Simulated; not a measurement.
# PbDyPd, HSE06: a self-consistent calculation at fixed positions

Program: an electronic-structure code (development build), plane waves with its own PAW datasets. The cell is a known structure type with other elements put in, at an estimated volume. It was generated, and needn't be a real material.

## Input

Lengths are in Å, energies in eV and positions fractional. Keys for the starting density, mixing and convergence are left out.

```yaml
crystal:
  lattice:
    - [0.0, 3.26359861, 3.26359861]
    - [3.26359861, 0.0, 3.26359861]
    - [3.26359861, 3.26359861, 0.0]
  atoms:
    - { symbol: Pb, position: [0.0, 0.0, 0.0] }
    - { symbol: Dy, position: [0.5, 0.5, 0.5], spin: 5.0 }
    - { symbol: Pd, position: [0.25, 0.25, 0.25], spin: 1.0 }
kpoints:
  mp_grid: { grid: [5, 5, 5], shift: [0, 0, 0] }
magnetization:
  spin_polarized: true
scf:
  occupations: { method: cold, width: 0.0753 }
hamiltonian:
  pseudopotentials: { kind: paw }
  xc: hse06
basis:
  ecutwfc: 420
```

## Result

- Free energy: -29493.9895 eV per cell, -9831.3298 eV per atom (its zero depends on the PAW datasets)
- Energy extrapolated to zero smearing: -29493.9891 eV per cell
- Valence electrons: 52
- k-points at the start of the run: 10
- Spin: collinear
- Total spin moment of the cell: about 5.3 μB

Electrons near each atom are the smooth valence density's integral over a sphere (radii in Å: Pb 1.40, Dy 1.40, Pd 1.40). The spheres may overlap, only waves up to 11 Å⁻¹ are summed, and the values aren't ionic charges. The spin moments are the program's own, from other spheres that don't overlap.

| Atom | Electrons | Spin moment, μB |
|---|---|---|
| Pb 1 | 12.24 | 0.03 |
| Dy 2 | 17.71 | 5.08 |
| Pd 3 | 17.60 | 0.03 |

Long-wave Fourier components of the smooth valence density, as the integral over the cell of the density times exp(-iG·r), in electrons:

| h k l | d, Å | Re | Im |
|---|---|---|---|
| 0 1 0 | 3.768 | -5.14 | -13.6 |
| 1 0 0 | 3.768 | -5.14 | -13.6 |
| 0 0 1 | 3.768 | -5.15 | -13.6 |
| 1 1 1 | 3.768 | -5.14 | 13.6 |
| 1 1 0 | 3.264 | 8.88 | 0.00 |
| 0 1 1 | 3.264 | 8.88 | 0.00 |
| 1 0 1 | 3.264 | 8.88 | 0.00 |
| 1 -1 0 | 2.308 | 24.3 | 0.00 |
| 0 1 -1 | 2.308 | 24.3 | 0.00 |
| 1 0 -1 | 2.308 | 24.3 | 0.00 |
| 1 2 1 | 2.308 | 24.3 | 0.00 |
| 2 1 1 | 2.308 | 24.3 | 0.00 |
| 1 1 2 | 2.308 | 24.3 | 0.00 |
| 0 2 1 | 1.968 | -4.24 | 7.14 |

This state isn't known to be the ground state. A hybrid can settle in a wrong state on a partly filled d or f shell, so these values are doubtful.
